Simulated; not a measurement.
# Na2Au2O4, r2SCAN: a self-consistent calculation at fixed positions

Program: an electronic-structure code (development build), plane waves with its own PAW datasets. The cell is strained, with displaced atoms. It was generated, and needn't be a real material.

## Input

Lengths are in Å, energies in eV and positions fractional. Keys for the starting density, mixing and convergence are left out.

```yaml
crystal:
  lattice:
    - [4.039594, -0.026072, 0.025667]
    - [2.057855, -5.901063, 0.003993]
    - [-0.037457, -0.008838, -5.700144]
  atoms:
    - { symbol: Na, position: [0.320415, 0.389078, 0.723237] }
    - { symbol: Na, position: [0.683013, 0.626036, 0.262862] }
    - { symbol: Au, position: [0.98084, 0.054856, 0.758465] }
    - { symbol: Au, position: [0.025112, 0.959359, 0.246894] }
    - { symbol: O, position: [0.164425, 0.767302, 0.998592] }
    - { symbol: O, position: [0.87847, 0.226337, 0.460482] }
    - { symbol: O, position: [0.898649, 0.230404, 0.001472] }
    - { symbol: O, position: [0.096466, 0.79822, 0.478914] }
kpoints:
  mp_grid: { grid: [5, 3, 3], shift: [0.5, 0.0, 0.0] }
magnetization:
  spin_polarized: false
scf:
  occupations: { method: gaussian, width: 0.0268 }
  lower_state_search: "off"
hamiltonian:
  pseudopotentials: { kind: paw }
  xc: r2scan
basis:
  ecutwfc: 500
```

## Result

- Free energy: -31569.3020 eV per cell, -3946.1627 eV per atom (its zero depends on the PAW datasets)
- Energy extrapolated to zero smearing: -31569.3020 eV per cell
- Valence electrons: 80
- k-points at the start of the run: 23
- Spin: not polarised

Electrons near each atom are the smooth valence density's integral over a sphere (radii in Å: Na 1.40, Au 1.40, O 0.95). The spheres may overlap, only waves up to 11 Å⁻¹ are summed, and the values aren't ionic charges.

| Atom | Electrons |
|---|---|
| Na 1 | 8.20 |
| Na 2 | 8.25 |
| Au 3 | 18.57 |
| Au 4 | 19.39 |
| O 5 | 5.73 |
| O 6 | 5.68 |
| O 7 | 5.85 |
| O 8 | 6.03 |

Long-wave Fourier components of the smooth valence density, as the integral over the cell of the density times exp(-iG·r), in electrons:

| h k l | d, Å | Re | Im |
|---|---|---|---|
| 0 1 0 | 5.888 | 23.3 | -1.03 |
| 0 0 1 | 5.700 | -0.54 | -2.25 |
| 0 1 1 | 4.102 | 18.8 | -0.90 |
| 0 1 -1 | 4.089 | -16.3 | 1.42 |
| 1 1 0 | 3.836 | 38.6 | -2.99 |
| 1 0 0 | 3.805 | 35.4 | -1.17 |
| 1 1 -1 | 3.199 | 10.9 | -1.42 |
| 1 0 -1 | 3.184 | -8.75 | 0.23 |
| 1 1 1 | 3.166 | -7.75 | -3.05 |
| 1 0 1 | 3.146 | 10.0 | -2.44 |
| 0 2 0 | 2.944 | 3.09 | -0.66 |
| 0 0 2 | 2.850 | -17.9 | 2.84 |
| 1 2 0 | 2.833 | 22.9 | -2.24 |
| 1 -1 0 | 2.797 | 22.2 | 1.49 |

This state isn't known to be the ground state.
